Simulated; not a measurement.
# NH2, r2SCAN: a self-consistent calculation at fixed positions

Program: an electronic-structure code (development build), plane waves with its own PAW datasets. The system is an isolated atom, molecule or cluster in a periodic box.

## Input

Lengths are in Å, energies in eV and positions fractional. Keys for the starting density, mixing and convergence are left out.

```yaml
crystal:
  lattice:
    - [9.246569, 0.0, 0.0]
    - [0.0, 9.79012, 0.0]
    - [0.0, 0.0, 9.057656]
  atoms:
    - { symbol: "N", position: [0.540864775, 0.482448126, 0.494454845], spin: 1.0 }
    - { symbol: H, position: [0.459135225, 0.42490109, 0.540414711] }
    - { symbol: H, position: [0.499049785, 0.57509891, 0.459585289] }
kpoints:
  mp_grid: { grid: [1, 1, 1], shift: [0.0, 0.0, 0.0] }
magnetization:
  spin_polarized: true
scf:
  occupations: { method: gaussian, width: 0.0179 }
hamiltonian:
  pseudopotentials: { kind: paw }
  xc: r2scan
basis:
  ecutwfc: 500
```

## Result

- Free energy: -415.2018 eV per cell, -138.4006 eV per atom (its zero depends on the PAW datasets)
- Energy extrapolated to zero smearing: -415.2018 eV per cell
- Valence electrons: 7
- k-points at the start of the run: 1
- Spin: collinear
- Total spin moment of the cell: about 1.0 μB

Electrons near each atom are the smooth valence density's integral over a sphere (radii in Å: N 1.02, H 0.66). The spheres may overlap, only waves up to 11 Å⁻¹ are summed, and the values aren't ionic charges. The spin moments are the program's own, from other spheres that don't overlap.

| Atom | Electrons | Spin moment, μB |
|---|---|---|
| N 1 | 4.95 | 0.26 |
| H 2 | 0.94 | -0.01 |
| H 3 | 0.94 | -0.01 |

Long-wave Fourier components of the smooth valence density, as its integral over the cell times exp(-iG·r), in electrons:

| h k l | d, Å | Re | Im |
|---|---|---|---|
| 0 1 0 | 9.790 | -6.51 | -0.59 |
| 1 0 0 | 9.247 | -6.42 | 1.16 |
| 0 0 1 | 9.058 | -6.61 | -0.18 |
| 1 1 0 | 6.722 | 6.07 | -0.59 |
| 1 -1 0 | 6.722 | 5.89 | -1.64 |
| 0 1 1 | 6.649 | 6.29 | 0.73 |
| 0 1 -1 | 6.649 | 6.02 | 0.38 |
| 1 0 1 | 6.471 | 6.16 | -0.93 |
| 1 0 -1 | 6.471 | 5.98 | -1.28 |
| 1 1 1 | 5.398 | -5.96 | 0.38 |
| 1 1 -1 | 5.398 | -5.53 | 0.75 |
| 1 -1 1 | 5.398 | -5.53 | 1.41 |
| 1 -1 -1 | 5.398 | -5.61 | 1.69 |
| 0 2 0 | 4.895 | 5.26 | 1.01 |

This state isn't known to be the ground state.
